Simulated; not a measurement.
# SO2Y2, PBE: a self-consistent calculation at fixed positions

Program: an electronic-structure code (development build), plane waves with its own PAW datasets. The cell is a known structure type with other elements put in, then strained and with its atoms displaced. It was generated, and needn't be a real material.

## Input

Lengths are in Å, energies in eV and positions fractional. Keys for the starting density, mixing and convergence are left out.

```yaml
crystal:
  lattice:
    - [3.709461, 0.029044, -0.015724]
    - [-1.829577, 3.247689, 0.01559]
    - [-0.027826, 0.015793, 6.82538]
  atoms:
    - { symbol: S, position: [0.981421, 3.5e-05, 0.998987] }
    - { symbol: O, position: [0.340816, 0.643831, 0.617876] }
    - { symbol: O, position: [0.669388, 0.339674, 0.377826] }
    - { symbol: "Y", position: [0.339432, 0.668512, 0.288077] }
    - { symbol: "Y", position: [0.671914, 0.31465, 0.708252] }
kpoints:
  mp_grid: { grid: [6, 6, 3], shift: [0.5, 0.0, 0.5] }
magnetization:
  spin_polarized: false
scf:
  occupations: { method: fermi_dirac }
  lower_state_search: "off"
hamiltonian:
  pseudopotentials: { kind: paw }
  xc: pbe
basis:
  ecutwfc: 420
```

## Result

- Free energy: -9745.1525 eV per cell, -1949.0305 eV per atom (its zero depends on the PAW datasets)
- Energy extrapolated to zero smearing: -9745.1525 eV per cell
- Valence electrons: 40
- k-points at the start of the run: 54
- Spin: not polarised

Electrons near each atom are the smooth valence density's integral over a sphere (radii in Å: S 1.32, O 0.95, Y 1.40). The spheres may overlap, only waves up to 11 Å⁻¹ are summed, and the values aren't ionic charges.

| Atom | Electrons |
|---|---|
| S 1 | 5.42 |
| O 2 | 5.75 |
| O 3 | 5.75 |
| Y 4 | 9.02 |
| Y 5 | 9.02 |

Long-wave Fourier components of the smooth valence density, as the integral over the cell of the density times exp(-iG·r), in electrons:

| h k l | d, Å | Re | Im |
|---|---|---|---|
| 0 0 1 | 6.825 | -7.65 | -0.13 |
| 0 0 2 | 3.413 | -6.59 | -0.18 |
| 0 1 0 | 3.262 | -7.64 | -0.56 |
| 1 0 0 | 3.246 | -7.72 | 0.73 |
| 1 -1 0 | 3.203 | -7.17 | 1.25 |
| 0 1 1 | 2.949 | 11.5 | 0.59 |
| 0 1 -1 | 2.938 | 3.71 | 0.00 |
| 1 0 -1 | 2.937 | 10.6 | -0.09 |
| 1 0 1 | 2.926 | 3.98 | 0.34 |
| 1 -1 -1 | 2.910 | 4.05 | 0.17 |
| 1 -1 1 | 2.889 | 9.08 | -0.21 |
| 0 1 2 | 2.364 | 6.99 | 0.46 |
| 1 0 -2 | 2.358 | 7.81 | -0.23 |
| 0 1 -2 | 2.352 | 1.43 | 0.01 |

This state isn't known to be the ground state.
